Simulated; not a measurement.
# Se8Ce4Cu4, r2SCAN: a self-consistent calculation at fixed positions

Program: an electronic-structure code (development build), plane waves with its own PAW datasets. The cell is a known structure type with other elements put in, at an estimated volume. It was generated, and needn't be a real material.

## Input

Lengths are in Å, energies in eV and positions fractional. Keys for the starting density, mixing and convergence are left out.

```yaml
crystal:
  lattice:
    - [14.104225, 0.0, 0.0]
    - [0.0, 4.184149, 0.0]
    - [0.0, 0.0, 6.611731]
  atoms:
    - { symbol: Se, position: [0.4617, 0.25, 0.76] }
    - { symbol: Se, position: [0.0383, 0.75, 0.26] }
    - { symbol: Se, position: [0.9617, 0.25, 0.74] }
    - { symbol: Se, position: [0.5383, 0.75, 0.24] }
    - { symbol: Ce, position: [0.13474, 0.25, 0.49299] }
    - { symbol: Ce, position: [0.36526, 0.75, 0.99299] }
    - { symbol: Ce, position: [0.63474, 0.25, 0.00701] }
    - { symbol: Ce, position: [0.86526, 0.75, 0.50701] }
    - { symbol: Cu, position: [0.4469, 0.25, 0.389] }
    - { symbol: Cu, position: [0.0531, 0.75, 0.889] }
    - { symbol: Cu, position: [0.9469, 0.25, 0.111] }
    - { symbol: Cu, position: [0.5531, 0.75, 0.611] }
    - { symbol: Se, position: [0.2931, 0.25, 0.2313] }
    - { symbol: Se, position: [0.2069, 0.75, 0.7313] }
    - { symbol: Se, position: [0.7931, 0.25, 0.2687] }
    - { symbol: Se, position: [0.7069, 0.75, 0.7687] }
kpoints:
  mp_grid: { grid: [2, 4, 3], shift: [0.0, 0.0, 0.0] }
magnetization:
  spin_polarized: false
scf:
  occupations: { method: fermi_dirac }
  lower_state_search: standard
hamiltonian:
  pseudopotentials: { kind: paw }
  xc: r2scan
basis:
  ecutwfc: 500
```

## Result

- Free energy: -96729.0808 eV per cell, -6045.5676 eV per atom (its zero depends on the PAW datasets)
- Energy extrapolated to zero smearing: -96728.5732 eV per cell
- Valence electrons: 252
- k-points at the start of the run: 12
- Spin: not polarised

Electrons near each atom are the smooth valence density's integral over a sphere (radii in Å: Se 1.40, Ce 1.40, Cu 1.40). The spheres may overlap, only waves up to 11 Å⁻¹ are summed, and the values aren't ionic charges.

| Atom | Electrons |
|---|---|
| Se 1 | 15.23 |
| Se 2 | 15.23 |
| Se 3 | 15.23 |
| Se 4 | 15.23 |
| Ce 5 | 9.33 |
| Ce 6 | 9.33 |
| Ce 7 | 9.33 |
| Ce 8 | 9.33 |
| Cu 9 | 18.44 |
| Cu 10 | 18.44 |
| Cu 11 | 18.44 |
| Cu 12 | 18.44 |
| Se 13 | 15.28 |
| Se 14 | 15.28 |
| Se 15 | 15.28 |
| Se 16 | 15.28 |

Long-wave Fourier components of the smooth valence density, as its integral over the cell times exp(-iG·r), in electrons:

| h k l | d, Å | Re | Im |
|---|---|---|---|
| 2 0 0 | 7.052 | 53.3 | 0.00 |
| 1 0 1 | 5.987 | 21.7 | 0.00 |
| 1 0 -1 | 5.987 | 21.7 | 0.00 |
| 2 0 1 | 4.823 | 28.4 | 0.00 |
| 2 0 -1 | 4.823 | -28.4 | 0.00 |
| 3 0 1 | 3.832 | 49.1 | 0.00 |
| 3 0 -1 | 3.832 | 49.1 | 0.00 |
| 2 1 0 | 3.598 | 62.9 | 0.00 |
| 2 -1 0 | 3.598 | -62.9 | 0.00 |
| 0 1 1 | 3.536 | -40.8 | 0.00 |
| 0 1 -1 | 3.536 | 40.8 | 0.00 |
| 4 0 0 | 3.526 | 42.0 | 0.00 |
| 1 1 1 | 3.429 | 26.0 | 0.00 |
| 1 1 -1 | 3.429 | 26.0 | 0.00 |

This state isn't known to be the ground state.
